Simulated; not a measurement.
# Ge2Ru2Hg, a composed functional: a self-consistent calculation at fixed positions

Program: an electronic-structure code (development build), plane waves with its own PAW datasets. The cell is a known structure type with other elements put in, at an estimated volume. It was generated, and needn't be a real material.

## Input

Lengths are in Å, energies in eV and positions fractional. Keys for the starting density, mixing and convergence are left out.

```yaml
crystal:
  lattice:
    - [0.0, 4.29438, 0.0]
    - [4.29438, 0.0, 0.0]
    - [2.14719, 2.14719, -4.987632]
  atoms:
    - { symbol: Ge, position: [0.375, 0.375, 0.25] }
    - { symbol: Ge, position: [0.625, 0.625, 0.75] }
    - { symbol: Ru, position: [0.75, 0.25, 0.5] }
    - { symbol: Ru, position: [0.25, 0.75, 0.5] }
    - { symbol: Hg, position: [0.0, 0.0, 0.0] }
kpoints:
  mp_grid: { grid: [3, 3, 2], shift: [0, 0, 0] }
magnetization:
  spin_polarized: false
scf:
  occupations: { method: cold, width: 0.0321 }
hamiltonian:
  pseudopotentials: { kind: paw }
  xc:
    exchange: pbe
    correlation: pbe
    exx: { coeff: 0.233, omega: 0.124 }
basis:
  ecutwfc: 420
```

## Result

The hybrid ran on the mesh above. Its free energy and density were then corrected to a 5×5×4 mesh, by adding the change that a PBE run showed between the two meshes.

- Free energy: -34168.4459 eV per cell, -6833.6892 eV per atom (its zero depends on the PAW datasets)
- Valence electrons: 80
- k-points at the start of the run: 8
- Spin: not polarised

Electrons near each atom are the smooth valence density's integral over a sphere (radii in Å: Ge 1.40, Ru 1.40, Hg 1.40). The spheres may overlap, only waves up to 11 Å⁻¹ are summed, and the values aren't ionic charges.

| Atom | Electrons |
|---|---|
| Ge 1 | 13.28 |
| Ge 2 | 13.28 |
| Ru 3 | 15.25 |
| Ru 4 | 15.25 |
| Hg 5 | 18.39 |

Long-wave Fourier components of the smooth valence density, as its integral over the cell times exp(-iG·r), in electrons:

| h k l | d, Å | Re | Im |
|---|---|---|---|
| 0 0 1 | 4.988 | -9.85 | 0.00 |
| 0 1 0 | 3.944 | -0.60 | 0.00 |
| 0 1 1 | 3.944 | -0.60 | 0.00 |
| 1 0 0 | 3.944 | -0.60 | 0.00 |
| 1 0 1 | 3.944 | -0.60 | 0.00 |
| 1 1 1 | 3.037 | 12.5 | 0.00 |
| 1 -1 0 | 3.037 | 12.5 | 0.00 |
| 0 1 2 | 2.629 | 23.7 | 0.00 |
| 0 1 -1 | 2.629 | 23.7 | 0.00 |
| 1 0 2 | 2.629 | 23.7 | 0.00 |
| 1 0 -1 | 2.629 | 23.7 | 0.00 |
| 1 1 0 | 2.594 | 27.5 | 0.00 |
| 1 1 2 | 2.594 | 27.5 | 0.00 |
| 1 -1 1 | 2.594 | 27.5 | 0.00 |

This state isn't known to be the ground state.
